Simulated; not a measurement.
# B4Fe2H4, CAM-B3LYP: a self-consistent calculation at fixed positions

Program: an electronic-structure code (development build), plane waves with its own PAW datasets. The cell is a known structure type with other elements put in, at an estimated volume. It was generated, and needn't be a real material.

## Input

Lengths are in Å, energies in eV and positions fractional. Keys for the starting density, mixing and convergence are left out.

```yaml
crystal:
  lattice:
    - [4.879654, 0.0, 0.0]
    - [0.0, 4.879654, 0.0]
    - [0.0, 0.0, 2.711681]
  atoms:
    - { symbol: B, position: [0.394, 0.894, 0.0] }
    - { symbol: B, position: [0.106, 0.394, 0.0] }
    - { symbol: B, position: [0.606, 0.106, 0.0] }
    - { symbol: B, position: [0.894, 0.606, 0.0] }
    - { symbol: Fe, position: [0.0, 0.0, 0.0] }
    - { symbol: Fe, position: [0.5, 0.5, 0.0] }
    - { symbol: H, position: [0.183, 0.683, 0.5] }
    - { symbol: H, position: [0.317, 0.183, 0.5] }
    - { symbol: H, position: [0.817, 0.317, 0.5] }
    - { symbol: H, position: [0.683, 0.817, 0.5] }
kpoints:
  mp_grid: { grid: [2, 2, 4], shift: [0, 0, 0] }
magnetization:
  spin_polarized: false
scf:
  occupations: { method: fermi_dirac, width: 0.1301 }
hamiltonian:
  pseudopotentials: { kind: paw }
  xc: cam_b3lyp
basis:
  ecutwfc: 420
```

## Result

The hybrid ran on the mesh above. Its free energy and density were then corrected to a 4×4×7 mesh, by adding the change that a BLYP run showed between the two meshes.

- Free energy: -9643.0740 eV per cell, -964.3074 eV per atom (its zero depends on the PAW datasets)
- Valence electrons: 48
- k-points at the start of the run: 9
- Spin: not polarised

Electrons near each atom are the smooth valence density's integral over a sphere (radii in Å: B 1.15, Fe 1.40, H 0.66). The spheres may overlap, only waves up to 11 Å⁻¹ are summed, and the values aren't ionic charges.

| Atom | Electrons |
|---|---|
| B 1 | 3.28 |
| B 2 | 3.28 |
| B 3 | 3.28 |
| B 4 | 3.28 |
| Fe 5 | 16.48 |
| Fe 6 | 16.48 |
| H 7 | 0.51 |
| H 8 | 0.51 |
| H 9 | 0.51 |
| H 10 | 0.51 |

Long-wave Fourier components of the smooth valence density, as its integral over the cell times exp(-iG·r), in electrons:

| h k l | d, Å | Re | Im |
|---|---|---|---|
| 1 1 0 | 3.450 | 20.2 | 0.00 |
| 1 -1 0 | 3.450 | 20.2 | 0.00 |
| 0 0 1 | 2.712 | 24.5 | 0.00 |
| 0 2 0 | 2.440 | 19.7 | 0.00 |
| 2 0 0 | 2.440 | 19.7 | 0.00 |
| 1 2 0 | 2.182 | 0.40 | 0.00 |
| 1 -2 0 | 2.182 | -0.40 | 0.00 |
| 2 1 0 | 2.182 | -0.40 | 0.00 |
| 2 -1 0 | 2.182 | 0.40 | 0.00 |
| 1 1 1 | 2.132 | 16.4 | 0.00 |
| 1 1 -1 | 2.132 | 16.4 | 0.00 |
| 1 -1 1 | 2.132 | 16.4 | 0.00 |
| 1 -1 -1 | 2.132 | 16.4 | 0.00 |
| 0 2 1 | 1.814 | 16.5 | 0.00 |

A later search on this cell and these settings reached a state 92 meV per atom lower, so the state above isn't the ground state.
